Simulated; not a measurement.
# Re2Ga2Si2, PBE: a self-consistent calculation at fixed positions

Program: an electronic-structure code (development build), plane waves with its own PAW datasets. The cell is strained, with displaced atoms. It was generated, and needn't be a real material.

## Input

Lengths are in Å, energies in eV and positions fractional. Keys for the starting density, mixing and convergence are left out.

```yaml
crystal:
  lattice:
    - [3.233626, -0.005572, -0.01252]
    - [-0.005572, 3.244545, 0.013745]
    - [-0.031568, 0.034658, 8.141097]
  atoms:
    - { symbol: Re, position: [0.786068, 0.818559, 0.737361] }
    - { symbol: Re, position: [0.250361, 0.234914, 0.265381] }
    - { symbol: Ga, position: [0.267644, 0.304081, 0.938107] }
    - { symbol: Ga, position: [0.722282, 0.684856, 0.080908] }
    - { symbol: Si, position: [0.791872, 0.804079, 0.392625] }
    - { symbol: Si, position: [0.250334, 0.221319, 0.564729] }
kpoints:
  mp_grid: { grid: [6, 6, 3], shift: [0.0, 0.5, 0.5] }
magnetization:
  spin_polarized: true
scf:
  occupations: { method: fermi_dirac }
hamiltonian:
  pseudopotentials: { kind: paw }
  xc: pbe
basis:
  ecutwfc: 420
```

## Result

- Free energy: -30573.6121 eV per cell, -5095.6020 eV per atom (its zero depends on the PAW datasets)
- Energy extrapolated to zero smearing: -30573.5973 eV per cell
- Valence electrons: 64
- k-points at the start of the run: 54
- Spin: collinear, with every site's spin moment under 0.01 μB

Electrons near each atom are the smooth valence density's integral over a sphere (radii in Å: Re 1.40, Ga 1.40, Si 1.40). The spheres may overlap, only waves up to 11 Å⁻¹ are summed, and the values aren't ionic charges.

| Atom | Electrons |
|---|---|
| Re 1 | 13.59 |
| Re 2 | 14.06 |
| Ga 3 | 12.46 |
| Ga 4 | 12.57 |
| Si 5 | 4.04 |
| Si 6 | 3.78 |

Long-wave Fourier components of the smooth valence density, as its integral over the cell times exp(-iG·r), in electrons:

| h k l | d, Å | Re | Im |
|---|---|---|---|
| 0 0 1 | 8.141 | 13.8 | -2.03 |
| 0 0 2 | 4.070 | -6.24 | -0.67 |
| 0 1 0 | 3.244 | -1.57 | -1.15 |
| 1 0 0 | 3.233 | -0.32 | -0.42 |
| 0 1 1 | 3.023 | -14.3 | 2.89 |
| 1 0 -1 | 3.013 | 4.74 | -2.28 |
| 0 1 -1 | 3.005 | 0.48 | -3.38 |
| 1 0 1 | 2.997 | -10.1 | 1.87 |
| 0 0 3 | 2.714 | 7.80 | -0.74 |
| 0 1 2 | 2.548 | 6.22 | -0.58 |
| 1 0 -2 | 2.541 | -16.9 | -2.15 |
| 0 1 -2 | 2.527 | -20.1 | -1.90 |
| 1 0 2 | 2.522 | 11.2 | -1.15 |
| 1 -1 0 | 2.294 | 27.0 | 0.52 |

This state isn't known to be the ground state.
